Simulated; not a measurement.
# TbB2Os2, r2SCAN: a self-consistent calculation at fixed positions

Program: an electronic-structure code (development build), plane waves with its own PAW datasets. The cell is a known structure type with other elements put in, then strained and with its atoms displaced. It was generated, and needn't be a real material.

## Input

Lengths are in Å, energies in eV and positions fractional. Keys for the starting density, mixing and convergence are left out.

```yaml
crystal:
  lattice:
    - [-0.026246, 3.884533, 0.028098]
    - [3.798599, -0.026246, -0.009497]
    - [1.897323, 1.896167, -4.535385]
  atoms:
    - { symbol: Tb, position: [0.003544, 0.049402, 0.979333], spin: 1.75 }
    - { symbol: B, position: [0.338875, 0.261226, 0.355801], spin: 1.75 }
    - { symbol: B, position: [0.617308, 0.573918, 0.806112], spin: 1.75 }
    - { symbol: Os, position: [0.763097, 0.287791, 0.537476], spin: 1.75 }
    - { symbol: Os, position: [0.256248, 0.730711, 0.524317], spin: 1.75 }
kpoints:
  mp_grid: { grid: [5, 5, 4], shift: [0.5, 0.5, 0.5] }
magnetization:
  spin_polarized: true
scf:
  occupations: { method: methfessel_paxton, width: 0.0667 }
hamiltonian:
  pseudopotentials: { kind: paw }
  xc: r2scan
basis:
  ecutwfc: 500
```

## Result

- Free energy: -33065.2091 eV per cell, -6613.0418 eV per atom (its zero depends on the PAW datasets)
- Valence electrons: 57
- Spin: collinear
- Total spin moment of the cell: about 6.2 μB

Electrons near each atom are the smooth valence density's integral over a sphere (radii in Å: Tb 1.40, B 1.15, Os 1.40). The spheres may overlap, only waves up to 11 Å⁻¹ are summed, and the values aren't ionic charges. The spin moments are the program's own, from other spheres that don't overlap.

| Atom | Electrons | Spin moment, μB |
|---|---|---|
| Tb 1 | 16.99 | 6.07 |
| B 2 | 3.51 | 0.00 |
| B 3 | 2.97 | -0.01 |
| Os 4 | 15.53 | 0.02 |
| Os 5 | 15.60 | 0.01 |

Long-wave Fourier components of the smooth valence density, as its integral over the cell times exp(-iG·r), in electrons:

| h k l | d, Å | Re | Im |
|---|---|---|---|
| 0 0 1 | 4.544 | -10.2 | 7.06 |
| 1 0 0 | 3.590 | 11.3 | -0.65 |
| 1 0 1 | 3.553 | 9.46 | 2.62 |
| 0 1 1 | 3.511 | 14.6 | -3.50 |
| 0 1 0 | 3.499 | 6.86 | -4.70 |
| 1 -1 0 | 2.734 | -3.91 | 2.12 |
| 1 1 1 | 2.697 | -2.39 | 3.20 |
| 1 0 -1 | 2.406 | 10.8 | -0.47 |
| 0 1 2 | 2.374 | 7.26 | 0.46 |
| 1 0 2 | 2.372 | 11.2 | 0.41 |
| 0 1 -1 | 2.363 | 10.9 | -2.33 |
| 1 -1 -1 | 2.357 | 21.9 | 4.10 |
| 1 -1 1 | 2.329 | 20.9 | 1.41 |
| 1 1 0 | 2.326 | 21.0 | -4.78 |

This state isn't known to be the ground state. An open f shell has many self-consistent states, and a run often ends in a higher one.
